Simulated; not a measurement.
# BaHf2NiO5, r2SCAN: a self-consistent calculation at fixed positions

Program: an electronic-structure code (development build), plane waves with its own PAW datasets. The cell is a known structure type with other elements put in, then strained and with its atoms displaced. It was generated, and needn't be a real material.

## Input

Lengths are in Å, energies in eV and positions fractional. Keys for the starting density, mixing and convergence are left out.

```yaml
crystal:
  lattice:
    - [0.042356, 5.706846, 0.018652]
    - [3.564396, 0.027505, 0.129666]
    - [1.60705, 2.848837, -5.573166]
  atoms:
    - { symbol: Ba, position: [0.976972, 0.994241, 0.009795] }
    - { symbol: Hf, position: [0.736097, 0.215488, 0.586388] }
    - { symbol: Hf, position: [0.281125, 0.742255, 0.354147] }
    - { symbol: Ni, position: [0.497882, 0.54406, 0.010195] }
    - { symbol: O, position: [0.115387, 0.347499, 0.317804] }
    - { symbol: O, position: [0.630519, 0.349065, 0.251167] }
    - { symbol: O, position: [0.850878, 0.660936, 0.703022] }
    - { symbol: O, position: [0.353749, 0.700071, 0.712926] }
    - { symbol: O, position: [0.525079, 0.059304, 0.969509] }
kpoints:
  mp_grid: { grid: [4, 5, 3], shift: [0.0, 0.5, 0.0] }
magnetization:
  spin_polarized: false
scf:
  occupations: { method: fermi_dirac }
  lower_state_search: "off"
hamiltonian:
  pseudopotentials: { kind: paw }
  xc: r2scan
basis:
  ecutwfc: 500
```

## Result

- Free energy: -46125.6672 eV per cell, -5125.0741 eV per atom (its zero depends on the PAW datasets)
- Energy extrapolated to zero smearing: -46125.6015 eV per cell
- Valence electrons: 110
- k-points at the start of the run: 31
- Spin: not polarised

Electrons near each atom are the smooth valence density's integral over a sphere (radii in Å: Ba 1.40, Hf 1.40, Ni 1.38, O 0.95). The spheres may overlap, only waves up to 11 Å⁻¹ are summed, and the values aren't ionic charges.

| Atom | Electrons |
|---|---|
| Ba 1 | 7.49 |
| Hf 2 | 24.06 |
| Hf 3 | 24.44 |
| Ni 4 | 18.95 |
| O 5 | 5.96 |
| O 6 | 5.70 |
| O 7 | 5.77 |
| O 8 | 5.59 |
| O 9 | 5.91 |

Long-wave Fourier components of the smooth valence density, as its integral over the cell times exp(-iG·r), in electrons:

| h k l | d, Å | Re | Im |
|---|---|---|---|
| 0 0 1 | 5.636 | -9.39 | -6.53 |
| 1 0 0 | 5.103 | -21.0 | 2.33 |
| 1 0 1 | 5.080 | -40.2 | -0.97 |
| 0 1 0 | 3.464 | -11.7 | 3.78 |
| 0 1 1 | 3.325 | 2.85 | 11.6 |
| 1 0 -1 | 3.147 | 9.68 | -4.21 |
| 1 0 2 | 3.130 | 21.9 | 12.7 |
| 1 1 1 | 3.039 | -14.4 | -10.6 |
| 1 -1 0 | 2.999 | -23.3 | 9.41 |
| 2 0 1 | 2.853 | 34.8 | -0.88 |
| 0 0 2 | 2.818 | 8.89 | -0.16 |
| 1 1 0 | 2.749 | 43.5 | 0.28 |
| 1 -1 1 | 2.712 | 37.0 | -0.39 |
| 0 1 -1 | 2.680 | -14.0 | 0.14 |

This state isn't known to be the ground state.
